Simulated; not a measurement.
# Ba2Au2Te4, PBE: a self-consistent calculation at fixed positions

Program: an electronic-structure code (development build), plane waves with its own PAW datasets. The cell is disordered. It was generated, and needn't be a real material.

## Input

Lengths are in Å, energies in eV and positions fractional. Keys for the starting density, mixing and convergence are left out.

```yaml
crystal:
  lattice:
    - [6.646754, 0.754112, -1.470563]
    - [-1.028782, 7.080378, -0.084141]
    - [0.692311, 0.740956, 5.881359]
  atoms:
    - { symbol: Ba, position: [0.79942, 0.597618, 0.108499] }
    - { symbol: Ba, position: [0.110619, 0.83696, 0.611102] }
    - { symbol: Au, position: [0.728875, 0.139829, 0.370217] }
    - { symbol: Au, position: [0.933493, 0.163776, 0.941529] }
    - { symbol: Te, position: [0.59995, 0.757851, 0.569804] }
    - { symbol: Te, position: [0.292334, 0.493356, 0.058] }
    - { symbol: Te, position: [0.124637, 0.330693, 0.494992] }
    - { symbol: Te, position: [0.532639, 0.307501, 0.737292] }
kpoints:
  mp_grid: { grid: [3, 3, 3], shift: [0.0, 0.5, 0.5] }
magnetization:
  spin_polarized: false
scf:
  occupations: { method: fermi_dirac }
  lower_state_search: "off"
hamiltonian:
  pseudopotentials: { kind: paw }
  xc: pbe
basis:
  ecutwfc: 420
```

## Result

- Free energy: -66121.6669 eV per cell, -8265.2084 eV per atom (its zero depends on the PAW datasets)
- Energy extrapolated to zero smearing: -66121.5906 eV per cell
- Valence electrons: 122
- k-points at the start of the run: 14
- Spin: not polarised

Electrons near each atom are the smooth valence density's integral over a sphere (radii in Å: Ba 1.40, Au 1.40, Te 1.40). The spheres may overlap, only waves up to 11 Å⁻¹ are summed, and the values aren't ionic charges.

| Atom | Electrons |
|---|---|
| Ba 1 | 7.36 |
| Ba 2 | 7.34 |
| Au 3 | 17.68 |
| Au 4 | 17.67 |
| Te 5 | 14.09 |
| Te 6 | 14.06 |
| Te 7 | 14.00 |
| Te 8 | 13.96 |

Long-wave Fourier components of the smooth valence density, as its integral over the cell times exp(-iG·r), in electrons:

| h k l | d, Å | Re | Im |
|---|---|---|---|
| 0 1 0 | 7.122 | -7.97 | -29.1 |
| 1 0 0 | 6.823 | 2.58 | 14.1 |
| 0 0 1 | 5.921 | -10.1 | 8.06 |
| 1 -1 0 | 4.977 | 5.99 | 34.7 |
| 1 1 0 | 4.878 | 13.8 | 10.3 |
| 0 1 1 | 4.775 | -10.8 | -4.11 |
| 1 0 -1 | 4.668 | 6.00 | 0.49 |
| 0 1 -1 | 4.359 | -11.5 | -6.45 |
| 1 0 1 | 4.298 | 14.7 | -13.6 |
| 1 -1 -1 | 4.069 | -6.21 | -11.7 |
| 1 1 1 | 3.772 | 22.1 | 7.52 |
| 1 1 -1 | 3.757 | 11.0 | -2.32 |
| 1 -1 1 | 3.594 | 16.8 | 10.1 |
| 0 2 0 | 3.561 | -22.9 | -7.34 |

This state isn't known to be the ground state.
